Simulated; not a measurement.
# V2O2, PBE: a self-consistent calculation at fixed positions

Program: an electronic-structure code (development build), plane waves with its own PAW datasets. The cell is a known structure type with other elements put in, at an estimated volume. It was generated, and needn't be a real material.

## Input

Lengths are in Å, energies in eV and positions fractional. Keys for the starting density, mixing and convergence are left out.

```yaml
crystal:
  lattice:
    - [4.4334076, 2.2167038, 2.2167038]
    - [2.2167038, 4.4334076, 2.2167038]
    - [2.2167038, 2.2167038, 4.4334076]
  atoms:
    - { symbol: V, position: [0.0, 0.0, 0.0], spin: 3.0 }
    - { symbol: V, position: [0.5, 0.5, 0.5], spin: 3.0 }
    - { symbol: O, position: [0.25, 0.25, 0.25] }
    - { symbol: O, position: [0.75, 0.75, 0.75] }
kpoints:
  mp_grid: { grid: [7, 7, 7], shift: [0.5, 0.5, 0.5] }
magnetization:
  spin_polarized: true
scf:
  occupations: { method: fermi_dirac, width: 0.019 }
hamiltonian:
  pseudopotentials: { kind: paw }
  xc: pbe
basis:
  ecutwfc: 420
```

## Result

- Free energy: -6960.7729 eV per cell, -1740.1932 eV per atom (its zero depends on the PAW datasets)
- Energy extrapolated to zero smearing: -6960.7729 eV per cell
- Valence electrons: 38
- k-points at the start of the run: 172 (the crystal's symmetry wasn't imposed)
- Spin: collinear
- Total spin moment of the cell: about 0.0 μB

Electrons near each atom are the smooth valence density's integral over a sphere (radii in Å: V 1.40, O 0.95). The spheres may overlap, only waves up to 11 Å⁻¹ are summed, and the values aren't ionic charges. The spin moments are the program's own, from other spheres that don't overlap.

| Atom | Electrons | Spin moment, μB |
|---|---|---|
| V 1 | 12.16 | -2.12 |
| V 2 | 12.16 | 2.12 |
| O 3 | 5.68 | 0.00 |
| O 4 | 5.68 | 0.00 |

Long-wave Fourier components of the smooth valence density, as its integral over the cell times exp(-iG·r), in electrons:

| h k l | d, Å | Re | Im |
|---|---|---|---|
| 0 1 1 | 2.560 | 6.94 | 0.00 |
| 1 0 1 | 2.560 | 6.94 | 0.00 |
| 1 1 0 | 2.560 | 6.94 | 0.00 |
| 2 2 2 | 2.560 | 6.97 | 0.00 |
| 1 1 2 | 2.217 | 19.8 | 0.00 |
| 1 2 1 | 2.217 | 19.8 | 0.00 |
| 2 1 1 | 2.217 | 19.8 | 0.00 |
| 0 1 -1 | 1.567 | 12.2 | 0.00 |
| 1 0 -1 | 1.567 | 12.2 | 0.00 |
| 1 -1 0 | 1.567 | 12.2 | 0.00 |
| 3 2 3 | 1.567 | 12.2 | 0.00 |
| 3 3 2 | 1.567 | 12.2 | 0.00 |
| 2 3 3 | 1.567 | 12.2 | 0.00 |
| 3 1 2 | 1.337 | 3.28 | 0.00 |

This state isn't known to be the ground state.
